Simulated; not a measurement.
# CsO2Cu3, r2SCAN +U: a self-consistent calculation at fixed positions

Program: an electronic-structure code (development build), plane waves with its own PAW datasets. The cell matches entry 1534985 of the Crystallography Open Database, at 0.975 times its volume per atom.

## Input

Lengths are in Å, energies in eV and positions fractional. Keys for the starting density, mixing and convergence are left out.

```yaml
crystal:
  lattice:
    - [5.20582733, 0.0, 0.0]
    - [-2.60291366, 4.50837537, 0.0]
    - [0.0, 0.0, 5.39621187]
  atoms:
    - { symbol: Cs, position: [0.0, 0.0, 0.5] }
    - { symbol: O, position: [0.3333, 0.6667, 0.19] }
    - { symbol: O, position: [0.6667, 0.3333, 0.81] }
    - { symbol: Cu, position: [0.5, 0.5, 0.0] }
    - { symbol: Cu, position: [0.5, 0.0, 0.0] }
    - { symbol: Cu, position: [0.0, 0.5, 0.0] }
kpoints:
  mp_grid: { grid: [4, 4, 4], shift: [0.0, 0.0, 0.5] }
magnetization:
  spin_polarized: true
scf:
  occupations: { method: fermi_dirac, width: 0.0245 }
hamiltonian:
  pseudopotentials: { kind: paw }
  xc: r2scan
  hubbard:
    projectors: all-electron-ortho-atomic
    sites: [{ species: Cu, l: d, u_eff: 5.64 }]
basis:
  ecutwfc: 500
```

## Result

- Free energy: -26714.2182 eV per cell, -4452.3697 eV per atom (its zero depends on the PAW datasets)
- Energy extrapolated to zero smearing: -26714.2182 eV per cell
- Valence electrons: 78
- k-points at the start of the run: 20
- Spin: collinear, with every site's spin moment under 0.01 μB

Electrons near each atom are the smooth valence density's integral over a sphere (radii in Å: Cs 1.40, O 0.95, Cu 1.40). The spheres may overlap, only waves up to 11 Å⁻¹ are summed, and the values aren't ionic charges.

| Atom | Electrons |
|---|---|
| Cs 1 | 6.67 |
| O 2 | 5.74 |
| O 3 | 5.74 |
| Cu 4 | 19.32 |
| Cu 5 | 19.32 |
| Cu 6 | 19.32 |

Long-wave Fourier components of the smooth valence density, as its integral over the cell times exp(-iG·r), in electrons:

| h k l | d, Å | Re | Im |
|---|---|---|---|
| 0 0 1 | 5.396 | 49.9 | 0.00 |
| 1 -1 0 | 4.508 | -16.8 | 0.00 |
| 1 0 0 | 4.508 | -16.8 | 0.00 |
| 0 1 0 | 4.508 | -16.8 | 0.00 |
| 1 -1 1 | 3.460 | -13.2 | 0.00 |
| 1 -1 -1 | 3.460 | -28.9 | 0.00 |
| 1 0 1 | 3.460 | -28.9 | 0.00 |
| 1 0 -1 | 3.460 | -13.2 | 0.00 |
| 0 1 1 | 3.460 | -13.2 | 0.00 |
| 0 1 -1 | 3.460 | -28.9 | 0.00 |
| 0 0 2 | 2.698 | 37.8 | 0.00 |
| 2 -1 0 | 2.603 | -3.51 | 0.00 |
| 1 -2 0 | 2.603 | -3.51 | 0.00 |
| 1 1 0 | 2.603 | -3.51 | 0.00 |

This state isn't known to be the ground state.
